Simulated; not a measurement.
# Co4C4O12, PBE +U: a self-consistent calculation at fixed positions

Program: an electronic-structure code (development build), plane waves with its own PAW datasets. The cell is a known structure type with other elements put in, at an estimated volume. It was generated, and needn't be a real material.

## Input

Lengths are in Å, energies in eV and positions fractional. Keys for the starting density, mixing and convergence are left out.

```yaml
crystal:
  lattice:
    - [2.16464559, 1.24976047, 4.19858009]
    - [-2.16464559, 3.74928241, 0.0]
    - [6.49393678, -1.24976047, -4.19858009]
  atoms:
    - { symbol: Co, position: [0.0, 0.0, 0.0], spin: 3.0 }
    - { symbol: Co, position: [0.5, 0.0, 0.5], spin: -3.0 }
    - { symbol: Co, position: [0.0, 0.5, 0.5], spin: 3.0 }
    - { symbol: Co, position: [0.5, 0.5, 0.0], spin: -3.0 }
    - { symbol: C, position: [0.0, 0.75, 0.25] }
    - { symbol: C, position: [0.5, 0.75, 0.75] }
    - { symbol: C, position: [0.0, 0.25, 0.75] }
    - { symbol: C, position: [0.5, 0.25, 0.25] }
    - { symbol: O, position: [0.1446, 0.75, 0.3946] }
    - { symbol: O, position: [0.6446, 0.75, 0.8946] }
    - { symbol: O, position: [0.0, 0.0392, 0.25] }
    - { symbol: O, position: [0.5, 0.0392, 0.75] }
    - { symbol: O, position: [0.3554, 0.4608, 0.6054] }
    - { symbol: O, position: [0.8554, 0.4608, 0.1054] }
    - { symbol: O, position: [0.3554, 0.25, 0.1054] }
    - { symbol: O, position: [0.8554, 0.25, 0.6054] }
    - { symbol: O, position: [0.0, 0.9608, 0.75] }
    - { symbol: O, position: [0.5, 0.9608, 0.25] }
    - { symbol: O, position: [0.1446, 0.5392, 0.8946] }
    - { symbol: O, position: [0.6446, 0.5392, 0.3946] }
kpoints:
  mp_grid: { grid: [4, 5, 3], shift: [0.0, 0.5, 0.5] }
magnetization:
  spin_polarized: true
scf:
  occupations: { method: cold, width: 0.1443 }
hamiltonian:
  pseudopotentials: { kind: paw }
  xc: pbe
  hubbard:
    projectors: all-electron-ortho-atomic
    sites:
      - { species: Co, l: d, u_eff: 4.39 }
      - { species: O, l: p, u_eff: 6.97 }
basis:
  ecutwfc: 420
```

## Result

- Free energy: -28261.0309 eV per cell, -1413.0515 eV per atom (its zero depends on the PAW datasets)
- Energy extrapolated to zero smearing: -28261.0309 eV per cell
- Valence electrons: 156
- k-points at the start of the run: 31
- Spin: collinear
- Total spin moment of the cell: about 0.0 μB

Electrons near each atom are the smooth valence density's integral over a sphere (radii in Å: Co 1.39, C 1.06, O 0.95). The spheres may overlap, only waves up to 11 Å⁻¹ are summed, and the values aren't ionic charges. The spin moments are the program's own, from other spheres that don't overlap.

| Atom | Electrons | Spin moment, μB |
|---|---|---|
| Co 1 | 18.27 | 2.48 |
| Co 2 | 18.27 | -2.48 |
| Co 3 | 18.27 | 2.48 |
| Co 4 | 18.27 | -2.48 |
| C 5 | 6.34 | 0.01 |
| C 6 | 6.34 | -0.01 |
| C 7 | 6.34 | 0.01 |
| C 8 | 6.34 | -0.01 |
| O 9 | 6.25 | 0.00 |
| O 10 | 6.25 | 0.00 |
| O 11 | 6.25 | 0.04 |
| O 12 | 6.25 | -0.04 |
| O 13 | 6.25 | 0.00 |
| O 14 | 6.25 | 0.00 |
| O 15 | 6.25 | 0.00 |
| O 16 | 6.25 | 0.00 |
| O 17 | 6.25 | 0.04 |
| O 18 | 6.25 | -0.04 |
| O 19 | 6.25 | 0.00 |
| O 20 | 6.25 | 0.00 |

Long-wave Fourier components of the smooth valence density, as its integral over the cell times exp(-iG·r), in electrons:

| h k l | d, Å | Re | Im |
|---|---|---|---|
| 1 1 -1 | 3.222 | 33.5 | 0.00 |
| 1 -1 1 | 3.222 | 33.5 | 0.00 |
| 0 0 2 | 3.222 | 33.5 | 0.00 |
| 1 1 -3 | 2.411 | 58.0 | 0.00 |
| 1 -1 -1 | 2.411 | 58.0 | 0.00 |
| 2 0 0 | 2.411 | 58.0 | 0.00 |
| 0 2 -2 | 2.165 | 26.6 | 0.00 |
| 1 1 1 | 2.165 | 26.6 | 0.00 |
| 1 -1 3 | 2.165 | 26.6 | 0.00 |
| 2 0 -2 | 2.099 | -4.49 | 0.00 |
| 1 -2 1 | 1.924 | 28.5 | 0.00 |
| 1 2 -3 | 1.924 | -28.5 | 0.00 |
| 0 1 2 | 1.924 | -28.5 | 0.00 |
| 0 1 -4 | 1.924 | 28.5 | 0.00 |

This state isn't known to be the ground state.
